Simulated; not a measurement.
# BaMoP2O8, r2SCAN: a self-consistent calculation at fixed positions

Program: an electronic-structure code (development build), plane waves with its own PAW datasets. The cell is strained, with displaced atoms. It was generated, and needn't be a real material.

## Input

Lengths are in Å, energies in eV and positions fractional. Keys for the starting density, mixing and convergence are left out.

```yaml
crystal:
  lattice:
    - [4.047343, 2.628673, 0.015171]
    - [4.045027, -2.625069, 0.016327]
    - [0.611755, 0.001993, -7.763623]
  atoms:
    - { symbol: Ba, position: [0.005927, 0.99353, 0.001325] }
    - { symbol: Mo, position: [0.993075, 0.004895, 0.502662] }
    - { symbol: P, position: [0.648093, 0.625334, 0.700514] }
    - { symbol: P, position: [0.3705, 0.374065, 0.279926] }
    - { symbol: O, position: [0.269698, 0.756858, 0.691728] }
    - { symbol: O, position: [0.228551, 0.700402, 0.316543] }
    - { symbol: O, position: [0.717511, 0.259554, 0.304684] }
    - { symbol: O, position: [0.770124, 0.281899, 0.683763] }
    - { symbol: O, position: [0.755949, 0.759662, 0.573068] }
    - { symbol: O, position: [0.262992, 0.215027, 0.433846] }
    - { symbol: O, position: [0.675741, 0.68041, 0.899435] }
    - { symbol: O, position: [0.297321, 0.32484, 0.117973] }
kpoints:
  mp_grid: { grid: [4, 4, 3], shift: [0.0, 0.0, 0.0] }
magnetization:
  spin_polarized: false
scf:
  occupations: { method: fermi_dirac }
  lower_state_search: "off"
hamiltonian:
  pseudopotentials: { kind: paw }
  xc: r2scan
basis:
  ecutwfc: 500
```

## Result

- Free energy: -17006.3918 eV per cell, -1417.1993 eV per atom (its zero depends on the PAW datasets)
- Energy extrapolated to zero smearing: -17006.2539 eV per cell
- Valence electrons: 82
- k-points at the start of the run: 26
- Spin: not polarised

Electrons near each atom are the smooth valence density's integral over a sphere (radii in Å: Ba 1.40, Mo 1.40, P 1.39, O 0.95). The spheres may overlap, only waves up to 11 Å⁻¹ are summed, and the values aren't ionic charges.

| Atom | Electrons |
|---|---|
| Ba 1 | 7.32 |
| Mo 2 | 13.01 |
| P 3 | 10.04 |
| P 4 | 10.82 |
| O 5 | 5.84 |
| O 6 | 6.04 |
| O 7 | 5.94 |
| O 8 | 6.01 |
| O 9 | 6.21 |
| O 10 | 5.95 |
| O 11 | 5.81 |
| O 12 | 6.08 |

Long-wave Fourier components of the smooth valence density, as the integral over the cell of the density times exp(-iG·r), in electrons:

| h k l | d, Å | Re | Im |
|---|---|---|---|
| 0 0 1 | 7.766 | -16.5 | -0.30 |
| 1 0 0 | 4.405 | 7.66 | -0.03 |
| 0 1 0 | 4.401 | 5.87 | -0.03 |
| 1 1 0 | 4.035 | 16.8 | -0.07 |
| 1 0 1 | 3.901 | -20.0 | 0.10 |
| 0 1 1 | 3.897 | -21.2 | 1.78 |
| 0 0 2 | 3.883 | 4.14 | -1.52 |
| 1 0 -1 | 3.765 | 7.16 | -1.07 |
| 0 1 -1 | 3.764 | 6.54 | -0.53 |
| 1 1 1 | 3.695 | 5.77 | -0.02 |
| 1 1 -1 | 3.476 | -20.1 | -0.84 |
| 1 0 2 | 2.974 | 12.5 | -0.68 |
| 0 1 2 | 2.972 | 13.4 | 0.90 |
| 1 1 2 | 2.909 | -5.61 | -0.90 |

This state isn't known to be the ground state.
